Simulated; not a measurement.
# Cl2Sc2, PBE: a self-consistent calculation at fixed positions

Program: an electronic-structure code (development build), plane waves with its own PAW datasets. The cell is a crystal's, with a point defect. It was generated, and needn't be a real material.

## Input

Lengths are in Å, energies in eV and positions fractional. Keys for the starting density, mixing and convergence are left out.

```yaml
crystal:
  lattice:
    - [3.385003, -0.069756, 0.050943]
    - [-1.752912, 3.00859, -0.021275]
    - [-1.582042, 1.038537, 8.274399]
  atoms:
    - { symbol: Cl, position: [0.427577, 0.669727, 0.158738] }
    - { symbol: Sc, position: [0.576346, 0.381168, 0.81178] }
    - { symbol: Cl, position: [0.205244, 0.74364, 0.692452] }
    - { symbol: Sc, position: [0.694112, 0.143082, 0.354182] }
kpoints:
  mp_grid: { grid: [6, 6, 2], shift: [0.5, 0.5, 0.5] }
magnetization:
  spin_polarized: false
scf:
  occupations: { method: fermi_dirac }
  lower_state_search: "off"
hamiltonian:
  pseudopotentials: { kind: paw }
  xc: pbe
basis:
  ecutwfc: 420
```

## Result

- Free energy: -6432.6351 eV per cell, -1608.1588 eV per atom (its zero depends on the PAW datasets)
- Energy extrapolated to zero smearing: -6432.5798 eV per cell
- Valence electrons: 36
- k-points at the start of the run: 36
- Spin: not polarised

Electrons near each atom are the smooth valence density's integral over a sphere (radii in Å: Cl 1.28, Sc 1.40). The spheres may overlap, only waves up to 11 Å⁻¹ are summed, and the values aren't ionic charges.

| Atom | Electrons |
|---|---|
| Cl 1 | 6.32 |
| Sc 2 | 10.26 |
| Cl 3 | 6.64 |
| Sc 4 | 9.62 |

Long-wave Fourier components of the smooth valence density, as its integral over the cell times exp(-iG·r), in electrons:

| h k l | d, Å | Re | Im |
|---|---|---|---|
| 0 0 1 | 8.296 | -1.11 | 1.93 |
| 0 0 2 | 4.148 | -13.5 | 5.77 |
| 1 -1 -1 | 2.962 | -5.04 | -4.61 |
| 0 1 0 | 2.950 | -2.51 | -2.61 |
| 1 -1 0 | 2.926 | -6.72 | -1.39 |
| 0 1 1 | 2.893 | -5.21 | -4.30 |
| 1 0 0 | 2.879 | -9.51 | 3.88 |
| 1 0 -1 | 2.797 | -6.04 | -1.87 |
| 0 0 3 | 2.765 | -0.41 | -6.82 |
| 0 1 -1 | 2.678 | -3.89 | 7.29 |
| 1 -1 -2 | 2.670 | -2.07 | 4.80 |
| 1 0 1 | 2.649 | 0.94 | -2.09 |
| 1 -1 1 | 2.594 | 14.1 | 2.15 |
| 0 1 2 | 2.556 | 13.2 | 2.61 |

This state isn't known to be the ground state.
